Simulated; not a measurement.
# HgTiCl3, HSE06: a self-consistent calculation at fixed positions

Program: an electronic-structure code (development build), plane waves with its own PAW datasets. The cell is a known structure type with other elements put in, at an estimated volume. It was generated, and needn't be a real material.

## Input

Lengths are in Å, energies in eV and positions fractional. Keys for the starting density, mixing and convergence are left out.

```yaml
crystal:
  lattice:
    - [4.74909099, 0.0, 0.0]
    - [0.0, 4.74909099, 0.0]
    - [0.0, 0.0, 5.08561206]
  atoms:
    - { symbol: Hg, position: [0.0, 0.0, 0.0] }
    - { symbol: Ti, position: [0.5, 0.5, 0.54], spin: 1.0 }
    - { symbol: Cl, position: [0.5, 0.5, 0.118] }
    - { symbol: Cl, position: [0.5, 0.0, 0.621] }
    - { symbol: Cl, position: [0.0, 0.5, 0.621] }
kpoints:
  mp_grid: { grid: [4, 4, 4], shift: [0, 0, 0] }
magnetization:
  spin_polarized: true
scf:
  occupations: { method: gaussian, width: 0.2415 }
hamiltonian:
  pseudopotentials: { kind: paw }
  xc: hse06
basis:
  ecutwfc: 420
```

## Result

- Free energy: -19561.4908 eV per cell, -3912.2982 eV per atom (its zero depends on the PAW datasets)
- Energy extrapolated to zero smearing: -19561.4876 eV per cell
- Valence electrons: 53
- k-points at the start of the run: 18
- Spin: collinear
- Total spin moment of the cell: about 1.0 μB

Electrons near each atom are the smooth valence density's integral over a sphere (radii in Å: Hg 1.40, Ti 1.40, Cl 1.28). The spheres may overlap, only waves up to 11 Å⁻¹ are summed, and the values aren't ionic charges. The spin moments are the program's own, from other spheres that don't overlap.

| Atom | Electrons | Spin moment, μB |
|---|---|---|
| Hg 1 | 18.58 | -0.01 |
| Ti 2 | 10.95 | 0.78 |
| Cl 3 | 6.31 | -0.03 |
| Cl 4 | 6.32 | 0.01 |
| Cl 5 | 6.32 | 0.01 |

Long-wave Fourier components of the smooth valence density, as its integral over the cell times exp(-iG·r), in electrons:

| h k l | d, Å | Re | Im |
|---|---|---|---|
| 0 0 1 | 5.086 | 3.57 | 6.10 |
| 0 1 0 | 4.749 | 1.94 | 0.00 |
| 1 0 0 | 4.749 | 1.93 | 0.00 |
| 0 1 1 | 3.471 | 18.7 | 0.92 |
| 0 1 -1 | 3.471 | 18.7 | -0.92 |
| 1 0 1 | 3.471 | 18.7 | 0.90 |
| 1 0 -1 | 3.471 | 18.6 | -0.94 |
| 1 1 0 | 3.358 | 17.3 | 0.00 |
| 1 -1 0 | 3.358 | 17.3 | 0.00 |
| 1 1 1 | 2.802 | 12.1 | -4.90 |
| 1 1 -1 | 2.802 | 12.1 | 4.92 |
| 1 -1 1 | 2.802 | 12.1 | -4.90 |
| 1 -1 -1 | 2.802 | 12.1 | 4.92 |
| 0 0 2 | 2.543 | 16.8 | -11.1 |

This state isn't known to be the ground state.
